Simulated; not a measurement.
# PdLi2Pb, r2SCAN: a self-consistent calculation at fixed positions

Program: an electronic-structure code (development build), plane waves with its own PAW datasets. The cell is a known structure type with other elements put in, at an estimated volume. It was generated, and needn't be a real material.

## Input

Lengths are in Å, energies in eV and positions fractional. Keys for the starting density, mixing and convergence are left out.

```yaml
crystal:
  lattice:
    - [0.0, 3.252073, 3.252073]
    - [3.252073, 0.0, 3.252073]
    - [3.252073, 3.252073, 0.0]
  atoms:
    - { symbol: Pd, position: [0.75, 0.75, 0.75] }
    - { symbol: Li, position: [0.25, 0.25, 0.25] }
    - { symbol: Pb, position: [0.0, 0.0, 0.0] }
    - { symbol: Li, position: [0.5, 0.5, 0.5] }
kpoints:
  mp_grid: { grid: [5, 5, 5], shift: [0.0, 0.0, 0.0] }
magnetization:
  spin_polarized: false
scf:
  occupations: { method: fermi_dirac }
  lower_state_search: "off"
hamiltonian:
  pseudopotentials: { kind: paw }
  xc: r2scan
basis:
  ecutwfc: 500
```

## Result

- Free energy: -19318.7174 eV per cell, -4829.6793 eV per atom (its zero depends on the PAW datasets)
- Energy extrapolated to zero smearing: -19318.6852 eV per cell
- Valence electrons: 38
- k-points at the start of the run: 10
- Spin: not polarised

Electrons near each atom are the smooth valence density's integral over a sphere (radii in Å: Pd 1.40, Li 1.40, Pb 1.40). The spheres may overlap, only waves up to 11 Å⁻¹ are summed, and the values aren't ionic charges.

| Atom | Electrons |
|---|---|
| Pd 1 | 17.32 |
| Li 2 | 2.72 |
| Pb 3 | 12.17 |
| Li 4 | 2.68 |

Long-wave Fourier components of the smooth valence density, as the integral over the cell of the density times exp(-iG·r), in electrons:

| h k l | d, Å | Re | Im |
|---|---|---|---|
| 0 1 0 | 3.755 | 7.08 | 11.5 |
| 1 0 0 | 3.755 | 7.08 | 11.5 |
| 1 1 1 | 3.755 | 7.08 | -11.5 |
| 0 0 1 | 3.755 | 7.08 | 11.5 |
| 0 1 1 | 3.252 | -4.28 | 0.00 |
| 1 0 1 | 3.252 | -4.28 | 0.00 |
| 1 1 0 | 3.252 | -4.28 | 0.00 |
| 0 1 -1 | 2.300 | 17.4 | 0.00 |
| 1 0 -1 | 2.300 | 17.4 | 0.00 |
| 1 1 2 | 2.300 | 17.4 | 0.00 |
| 1 2 1 | 2.300 | 17.4 | 0.00 |
| 1 -1 0 | 2.300 | 17.4 | 0.00 |
| 2 1 1 | 2.300 | 17.4 | 0.00 |
| 0 1 2 | 1.961 | 2.62 | -5.70 |

This state isn't known to be the ground state.
